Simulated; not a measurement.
# Cs2Au2S8Se, a composed functional: a self-consistent calculation at fixed positions

Program: an electronic-structure code (development build), plane waves with its own PAW datasets. The cell is a crystal's, with a point defect. It was generated, and needn't be a real material.

## Input

Lengths are in Å, energies in eV and positions fractional. Keys for the starting density, mixing and convergence are left out.

```yaml
crystal:
  lattice:
    - [5.541079, 0.00609, -0.019139]
    - [-2.560124, 6.918382, -0.062819]
    - [-1.164074, -3.104161, 8.982478]
  atoms:
    - { symbol: Cs, position: [0.377807, 0.644835, 0.256097] }
    - { symbol: Cs, position: [0.621651, 0.356975, 0.740328] }
    - { symbol: Au, position: [0.260041, 0.012836, 0.012928] }
    - { symbol: Au, position: [0.754723, 0.990945, 0.992146] }
    - { symbol: S, position: [0.014225, 0.082929, 0.819746] }
    - { symbol: S, position: [0.993651, 0.924466, 0.187393] }
    - { symbol: S, position: [0.679642, 0.283857, 0.141763] }
    - { symbol: S, position: [0.316009, 0.715237, 0.858964] }
    - { symbol: S, position: [0.075337, 0.179483, 0.367103] }
    - { symbol: S, position: [0.903044, 0.808603, 0.621808] }
    - { symbol: S, position: [0.735558, 0.237637, 0.349106] }
    - { symbol: S, position: [0.266909, 0.757235, 0.644519] }
    - { symbol: Se, position: [0.376677, 0.09022, 0.261903] }
kpoints:
  mp_grid: { grid: [4, 3, 2], shift: [0.5, 0.5, 0.0] }
magnetization:
  spin_polarized: false
scf:
  occupations: { method: gaussian, width: 0.0116 }
  lower_state_search: "off"
hamiltonian:
  pseudopotentials: { kind: paw }
  xc: { exchange: r2scan, correlation: pbe }
basis:
  ecutwfc: 500
```

## Result

- Free energy: -50411.2256 eV per cell, -3877.7866 eV per atom (its zero depends on the PAW datasets)
- Energy extrapolated to zero smearing: -50411.2256 eV per cell
- Valence electrons: 120
- k-points at the start of the run: 12
- Spin: not polarised

Electrons near each atom are the smooth valence density's integral over a sphere (radii in Å: Cs 1.40, Au 1.40, S 1.32, Se 1.40). The spheres may overlap, only waves up to 11 Å⁻¹ are summed, and the values aren't ionic charges.

| Atom | Electrons |
|---|---|
| Cs 1 | 6.70 |
| Cs 2 | 6.69 |
| Au 3 | 18.36 |
| Au 4 | 18.11 |
| S 5 | 5.45 |
| S 6 | 6.12 |
| S 7 | 5.69 |
| S 8 | 5.47 |
| S 9 | 5.80 |
| S 10 | 5.31 |
| S 11 | 6.32 |
| S 12 | 5.34 |
| Se 13 | 16.85 |

Long-wave Fourier components of the smooth valence density, as its integral over the cell times exp(-iG·r), in electrons:

| h k l | d, Å | Re | Im |
|---|---|---|---|
| 0 0 1 | 8.946 | 31.0 | -16.2 |
| 0 1 0 | 6.518 | 48.9 | -8.26 |
| 0 1 -1 | 6.389 | 47.2 | 13.1 |
| 1 -1 0 | 5.086 | -3.40 | -13.1 |
| 1 0 0 | 5.045 | -6.74 | -9.22 |
| 1 0 -1 | 4.934 | 6.07 | -9.04 |
| 0 1 1 | 4.585 | 15.4 | -12.5 |
| 0 0 2 | 4.473 | -3.49 | 0.96 |
| 1 -1 1 | 4.457 | -7.36 | 4.14 |
| 0 1 -2 | 4.452 | 10.3 | 5.95 |
| 1 -1 -1 | 4.387 | 9.27 | -2.09 |
| 1 0 1 | 4.000 | -10.6 | 9.13 |
| 1 0 -2 | 3.839 | 8.56 | 9.29 |
| 1 1 -1 | 3.598 | 6.18 | -11.0 |

This state isn't known to be the ground state.
